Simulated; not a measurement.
# Rh2TbSi2, a composed functional: a self-consistent calculation at fixed positions

Program: an electronic-structure code (development build), plane waves with its own PAW datasets. The cell is a known structure type with other elements put in, at an estimated volume. It was generated, and needn't be a real material.

## Input

Lengths are in Å, energies in eV and positions fractional. Keys for the starting density, mixing and convergence are left out.

```yaml
crystal:
  lattice:
    - [0.0, 3.997216, 0.0]
    - [3.997216, 0.0, 0.0]
    - [1.998608, 1.998608, -4.931565]
  atoms:
    - { symbol: Rh, position: [0.75, 0.25, 0.5] }
    - { symbol: Rh, position: [0.25, 0.75, 0.5] }
    - { symbol: Tb, position: [0.0, 0.0, 0.0] }
    - { symbol: Si, position: [0.362, 0.362, 0.276] }
    - { symbol: Si, position: [0.638, 0.638, 0.724] }
kpoints:
  mp_grid: { grid: [5, 5, 4], shift: [0.5, 0.5, 0.0] }
magnetization:
  spin_polarized: false
scf:
  occupations: { method: fermi_dirac, width: 0.0495 }
  lower_state_search: "off"
hamiltonian:
  pseudopotentials: { kind: paw }
  xc: { exchange: { rpw86: 0.11, b88: 0.89 }, correlation: lyp }
basis:
  ecutwfc: 420
```

## Result

- Free energy: -24088.9228 eV per cell, -4817.7846 eV per atom (its zero depends on the PAW datasets)
- Energy extrapolated to zero smearing: -24088.8831 eV per cell
- Valence electrons: 61
- k-points at the start of the run: 33
- Spin: not polarised

Electrons near each atom are the smooth valence density's integral over a sphere (radii in Å: Rh 1.40, Tb 1.40, Si 1.40). The spheres may overlap, only waves up to 11 Å⁻¹ are summed, and the values aren't ionic charges.

| Atom | Electrons |
|---|---|
| Rh 1 | 16.89 |
| Rh 2 | 16.89 |
| Tb 3 | 16.92 |
| Si 4 | 4.23 |
| Si 5 | 4.23 |

Long-wave Fourier components of the smooth valence density, as its integral over the cell times exp(-iG·r), in electrons:

| h k l | d, Å | Re | Im |
|---|---|---|---|
| 0 0 1 | 4.932 | -13.8 | 0.00 |
| 0 1 0 | 3.705 | 11.1 | 0.00 |
| 0 1 1 | 3.705 | 11.1 | 0.00 |
| 1 0 0 | 3.705 | 11.1 | 0.00 |
| 1 0 1 | 3.705 | 11.1 | 0.00 |
| 1 1 1 | 2.826 | -7.46 | 0.00 |
| 1 -1 0 | 2.826 | -7.47 | 0.00 |
| 0 1 2 | 2.539 | 11.2 | 0.00 |
| 0 1 -1 | 2.539 | 11.2 | 0.00 |
| 1 0 2 | 2.539 | 11.2 | 0.00 |
| 1 0 -1 | 2.539 | 11.2 | 0.00 |
| 0 0 2 | 2.466 | 26.2 | 0.00 |
| 1 1 0 | 2.452 | 27.2 | 0.00 |
| 1 1 2 | 2.452 | 27.2 | 0.00 |

A later search on this cell and these settings reached a state 4.4 meV per atom lower, so the state above isn't the ground state.
